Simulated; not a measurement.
# Ca2Al4, r2SCAN: a self-consistent calculation at fixed positions

Program: an electronic-structure code (development build), plane waves with its own PAW datasets. The cell is a slab in vacuum. It was generated, and needn't be a real material.

## Input

Lengths are in Å, energies in eV and positions fractional. Keys for the starting density, mixing and convergence are left out.

```yaml
crystal:
  lattice:
    - [5.633292, 0.0, 0.0]
    - [2.773902, 4.951063, 0.0]
    - [0.0, 0.0, 16.189378]
  atoms:
    - { symbol: Ca, position: [0.380948, 0.453034, 0.23076] }
    - { symbol: Ca, position: [0.095112, 0.028859, 0.154492] }
    - { symbol: Al, position: [0.520497, 0.570542, 0.053455] }
    - { symbol: Al, position: [0.534047, 0.045193, 0.057039] }
    - { symbol: Al, position: [0.080712, 0.526236, 0.040519] }
    - { symbol: Al, position: [0.730329, 0.697335, 0.206136] }
kpoints:
  mp_grid: { grid: [4, 4, 1], shift: [0.5, 0.5, 0.0] }
magnetization:
  spin_polarized: false
scf:
  occupations: { method: fermi_dirac }
  lower_state_search: "off"
hamiltonian:
  pseudopotentials: { kind: paw }
  xc: r2scan
basis:
  ecutwfc: 500
```

## Result

- Free energy: -5802.8108 eV per cell, -967.1351 eV per atom (its zero depends on the PAW datasets)
- Energy extrapolated to zero smearing: -5802.7712 eV per cell
- Valence electrons: 32
- k-points at the start of the run: 8
- Spin: not polarised

Electrons near each atom are the smooth valence density's integral over a sphere (radii in Å: Ca 1.40, Al 1.40). The spheres may overlap, only waves up to 11 Å⁻¹ are summed, and the values aren't ionic charges.

| Atom | Electrons |
|---|---|
| Ca 1 | 8.40 |
| Ca 2 | 8.45 |
| Al 3 | 1.92 |
| Al 4 | 1.88 |
| Al 5 | 1.83 |
| Al 6 | 1.87 |

Long-wave Fourier components of the smooth valence density, as the integral over the cell of the density times exp(-iG·r), in electrons:

| h k l | d, Å | Re | Im |
|---|---|---|---|
| 0 0 1 | 16.189 | 15.6 | -23.0 |
| 0 0 2 | 8.095 | -8.19 | -16.1 |
| 0 0 3 | 5.396 | -9.03 | 2.40 |
| 0 1 0 | 4.951 | -1.76 | -1.34 |
| 1 0 0 | 4.915 | -1.21 | -7.92 |
| 1 1 0 | 4.878 | 6.34 | 1.15 |
| 0 1 1 | 4.735 | 0.20 | 1.66 |
| 0 1 -1 | 4.735 | 3.30 | -2.04 |
| 1 0 1 | 4.703 | -5.68 | -1.70 |
| 1 0 -1 | 4.703 | 8.08 | -4.11 |
| 1 1 1 | 4.671 | 3.45 | -7.78 |
| 1 1 -1 | 4.671 | 0.50 | 4.71 |
| 0 1 2 | 4.224 | 2.55 | -2.34 |
| 0 1 -2 | 4.224 | 4.25 | 5.53 |

This state isn't known to be the ground state.
